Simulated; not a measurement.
# N2SiF5, PBE: a self-consistent calculation at fixed positions

Program: an electronic-structure code (development build), plane waves with its own PAW datasets. The cell is a crystal's, with a point defect. It was generated, and needn't be a real material.

## Input

Lengths are in Å, energies in eV and positions fractional. Keys for the starting density, mixing and convergence are left out.

```yaml
crystal:
  lattice:
    - [2.812481, 5.089494, -0.076698]
    - [-2.999715, 5.197594, -0.024976]
    - [-0.042887, -0.048675, 4.733205]
  atoms:
    - { symbol: "N", position: [0.319234, 0.337442, 0.306649] }
    - { symbol: "N", position: [0.648893, 0.682751, 0.620738] }
    - { symbol: Si, position: [0.011342, 0.999208, 0.977893] }
    - { symbol: F, position: [0.183068, 0.739728, 0.776313] }
    - { symbol: F, position: [0.7107, 0.149056, 0.769337] }
    - { symbol: F, position: [0.843238, 0.317214, 0.220987] }
    - { symbol: F, position: [0.261951, 0.893012, 0.198364] }
    - { symbol: F, position: [0.832121, 0.86907, 0.20862] }
kpoints:
  mp_grid: { grid: [4, 4, 4], shift: [0.0, 0.5, 0.0] }
magnetization:
  spin_polarized: true
scf:
  occupations: { method: fermi_dirac, width: 0.0396 }
hamiltonian:
  pseudopotentials: { kind: paw }
  xc: pbe
total_charge: 1
basis:
  ecutwfc: 420
```

## Result

- Free energy: -5431.3404 eV per cell, -678.9176 eV per atom (its zero depends on the PAW datasets)
- Energy extrapolated to zero smearing: -5431.3154 eV per cell
- Valence electrons: 48
- k-points at the start of the run: 32
- Spin: collinear
- Total spin moment of the cell: about 4.0 μB

Electrons near each atom are the smooth valence density's integral over a sphere (radii in Å: N 1.02, Si 1.40, F 0.96). The spheres may overlap, only waves up to 11 Å⁻¹ are summed, and the values aren't ionic charges. The spin moments are the program's own, from other spheres that don't overlap.

| Atom | Electrons | Spin moment, μB |
|---|---|---|
| N 1 | 3.82 | 2.33 |
| N 2 | 3.82 | 2.25 |
| Si 3 | 5.65 | 0.01 |
| F 4 | 6.68 | -0.07 |
| F 5 | 6.60 | -0.12 |
| F 6 | 6.47 | -0.34 |
| F 7 | 6.73 | -0.04 |
| F 8 | 6.48 | -0.36 |

Long-wave Fourier components of the smooth valence density, as its integral over the cell times exp(-iG·r), in electrons:

| h k l | d, Å | Re | Im |
|---|---|---|---|
| 1 1 0 | 5.140 | 12.8 | 3.14 |
| 0 1 0 | 5.139 | 8.49 | 4.47 |
| 1 0 0 | 4.979 | 5.15 | 4.32 |
| 0 0 1 | 4.732 | 4.30 | -6.57 |
| 1 1 -1 | 3.518 | 12.1 | -3.95 |
| 0 1 1 | 3.492 | 1.50 | -1.41 |
| 1 0 -1 | 3.475 | 5.42 | 3.63 |
| 0 1 -1 | 3.471 | 8.60 | 2.51 |
| 1 1 1 | 3.446 | -1.30 | 6.08 |
| 1 0 1 | 3.386 | 3.27 | -5.25 |
| 1 2 0 | 3.001 | 4.46 | 4.16 |
| 2 1 0 | 2.905 | 1.49 | -1.92 |
| 1 -1 0 | 2.904 | -7.21 | -0.87 |
| 2 2 0 | 2.570 | -7.75 | -3.07 |

This state isn't known to be the ground state.
